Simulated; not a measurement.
# Co2Ge4, r2SCANh: a self-consistent calculation at fixed positions

Program: an electronic-structure code (development build), plane waves with its own PAW datasets. The cell is a known structure type with other elements put in, then strained and with its atoms displaced. It was generated, and needn't be a real material.

## Input

Lengths are in Å, energies in eV and positions fractional. Keys for the starting density, mixing and convergence are left out.

```yaml
crystal:
  lattice:
    - [-0.013198, 4.451688, 4.421151]
    - [4.429739, -0.025303, 4.433256]
    - [4.435877, 4.469931, -0.031441]
  atoms:
    - { symbol: Co, position: [0.983267, 0.022345, 0.9854], spin: 3.0 }
    - { symbol: Co, position: [0.256633, 0.231639, 0.247839], spin: 3.0 }
    - { symbol: Ge, position: [0.617716, 0.642585, 0.625649] }
    - { symbol: Ge, position: [0.163709, 0.597156, 0.631296] }
    - { symbol: Ge, position: [0.645257, 0.638312, 0.107214] }
    - { symbol: Ge, position: [0.604907, 0.136766, 0.609528] }
kpoints:
  mp_grid: { grid: [2, 2, 2], shift: [0, 0, 0] }
magnetization:
  spin_polarized: true
scf:
  occupations: { method: fermi_dirac, width: 0.0466 }
hamiltonian:
  pseudopotentials: { kind: paw }
  xc: r2scanh
basis:
  ecutwfc: 500
```

## Result

- Free energy: -27460.0878 eV per cell, -4576.6813 eV per atom (its zero depends on the PAW datasets)
- Energy extrapolated to zero smearing: -27460.0869 eV per cell
- Valence electrons: 90
- k-points at the start of the run: 8
- Spin: collinear
- Total spin moment of the cell: about 5.2 μB

Electrons near each atom are the smooth valence density's integral over a sphere (radii in Å: Co 1.39, Ge 1.40). The spheres may overlap, only waves up to 11 Å⁻¹ are summed, and the values aren't ionic charges. The spin moments are the program's own, from other spheres that don't overlap.

| Atom | Electrons | Spin moment, μB |
|---|---|---|
| Co 1 | 15.69 | 2.31 |
| Co 2 | 15.69 | 2.34 |
| Ge 3 | 12.42 | 0.06 |
| Ge 4 | 12.43 | 0.17 |
| Ge 5 | 12.41 | -0.08 |
| Ge 6 | 12.44 | 0.14 |

Long-wave Fourier components of the smooth valence density, as its integral over the cell times exp(-iG·r), in electrons:

| h k l | d, Å | Re | Im |
|---|---|---|---|
| 0 0 1 | 5.162 | -1.25 | 3.77 |
| 0 1 0 | 5.152 | -0.50 | -0.84 |
| 1 0 0 | 5.134 | -5.10 | 1.12 |
| 1 1 1 | 5.114 | -2.94 | -0.99 |
| 1 0 1 | 4.473 | 6.17 | 3.12 |
| 1 1 0 | 4.443 | -2.94 | -1.30 |
| 0 1 1 | 4.439 | -0.24 | -2.43 |
| 0 1 -1 | 3.168 | 25.4 | 3.05 |
| 1 -1 0 | 3.154 | 26.0 | 4.27 |
| 1 1 2 | 3.148 | 25.1 | 4.75 |
| 1 0 -1 | 3.147 | 26.0 | 4.59 |
| 2 1 1 | 3.137 | 25.4 | 6.79 |
| 1 2 1 | 3.134 | 25.2 | 1.43 |
| 1 -1 1 | 2.701 | 19.8 | -21.1 |

This state isn't known to be the ground state.
